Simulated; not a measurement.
# DyRu4Si4, r2SCAN: a self-consistent calculation at fixed positions

Program: an electronic-structure code (development build), plane waves with its own PAW datasets. The system is an isolated atom, molecule or cluster in a periodic box.

## Input

Lengths are in Å, energies in eV and positions fractional. Keys for the starting density, mixing and convergence are left out.

```yaml
crystal:
  lattice:
    - [16.318804, 0.0, 0.0]
    - [0.0, 15.433846, 0.0]
    - [0.0, 0.0, 13.844332]
  atoms:
    - { symbol: Dy, position: [0.483810838, 0.480716429, 0.608858611], spin: 5 }
    - { symbol: Ru, position: [0.568673617, 0.649141806, 0.52004685], spin: 2 }
    - { symbol: Si, position: [0.668168605, 0.562316091, 0.574896251] }
    - { symbol: Si, position: [0.518239946, 0.570397343, 0.393707795] }
    - { symbol: Ru, position: [0.620504759, 0.480687522, 0.446708034], spin: 2 }
    - { symbol: Ru, position: [0.394119418, 0.605319377, 0.463329971], spin: 2 }
    - { symbol: Ru, position: [0.450094177, 0.436188887, 0.391141389], spin: 2 }
    - { symbol: Si, position: [0.556573658, 0.350858194, 0.445840403] }
    - { symbol: Si, position: [0.331831395, 0.47482678, 0.46109821] }
kpoints:
  mp_grid: { grid: [1, 1, 1], shift: [0.0, 0.0, 0.0] }
magnetization:
  spin_polarized: true
scf:
  occupations: { method: fermi_dirac }
hamiltonian:
  pseudopotentials: { kind: paw }
  xc: r2scan
basis:
  ecutwfc: 500
```

## Result

- Free energy: -36724.2482 eV per cell, -4080.4720 eV per atom (its zero depends on the PAW datasets)
- Energy extrapolated to zero smearing: -36724.0854 eV per cell
- Valence electrons: 100
- k-points at the start of the run: 1
- Spin: collinear
- Total spin moment of the cell: about 9.4 μB

Electrons near each atom are the smooth valence density's integral over a sphere (radii in Å: Dy 1.40, Ru 1.40, Si 1.40). The spheres may overlap, only waves up to 11 Å⁻¹ are summed, and the values aren't ionic charges. The spin moments are the program's own, from other spheres that don't overlap.

| Atom | Electrons | Spin moment, μB |
|---|---|---|
| Dy 1 | 17.72 | 4.49 |
| Ru 2 | 15.12 | 0.94 |
| Si 3 | 3.40 | 0.00 |
| Si 4 | 3.93 | -0.01 |
| Ru 5 | 15.31 | 0.57 |
| Ru 6 | 15.09 | 0.97 |
| Ru 7 | 15.28 | 0.60 |
| Si 8 | 3.39 | 0.03 |
| Si 9 | 3.47 | -0.01 |

Long-wave Fourier components of the smooth valence density, as its integral over the cell times exp(-iG·r), in electrons:

| h k l | d, Å | Re | Im |
|---|---|---|---|
| 1 0 0 | 16.319 | -83.4 | 2.73 |
| 0 1 0 | 15.434 | -84.0 | 11.3 |
| 0 0 1 | 13.844 | -86.2 | -7.47 |
| 1 1 0 | 11.213 | 68.8 | -10.1 |
| 1 -1 0 | 11.213 | 70.9 | 7.04 |
| 1 0 1 | 10.557 | 68.4 | 1.98 |
| 1 0 -1 | 10.557 | 74.2 | -8.47 |
| 0 1 1 | 10.306 | 68.4 | -6.28 |
| 0 1 -1 | 10.306 | 74.8 | -18.1 |
| 1 1 1 | 8.714 | -53.8 | 5.82 |
| 1 1 -1 | 8.714 | -63.0 | 17.4 |
| 1 -1 1 | 8.714 | -60.4 | -9.48 |
| 1 -1 -1 | 8.714 | -58.9 | -5.58 |
| 2 0 0 | 8.159 | 46.2 | -2.36 |

This state isn't known to be the ground state.
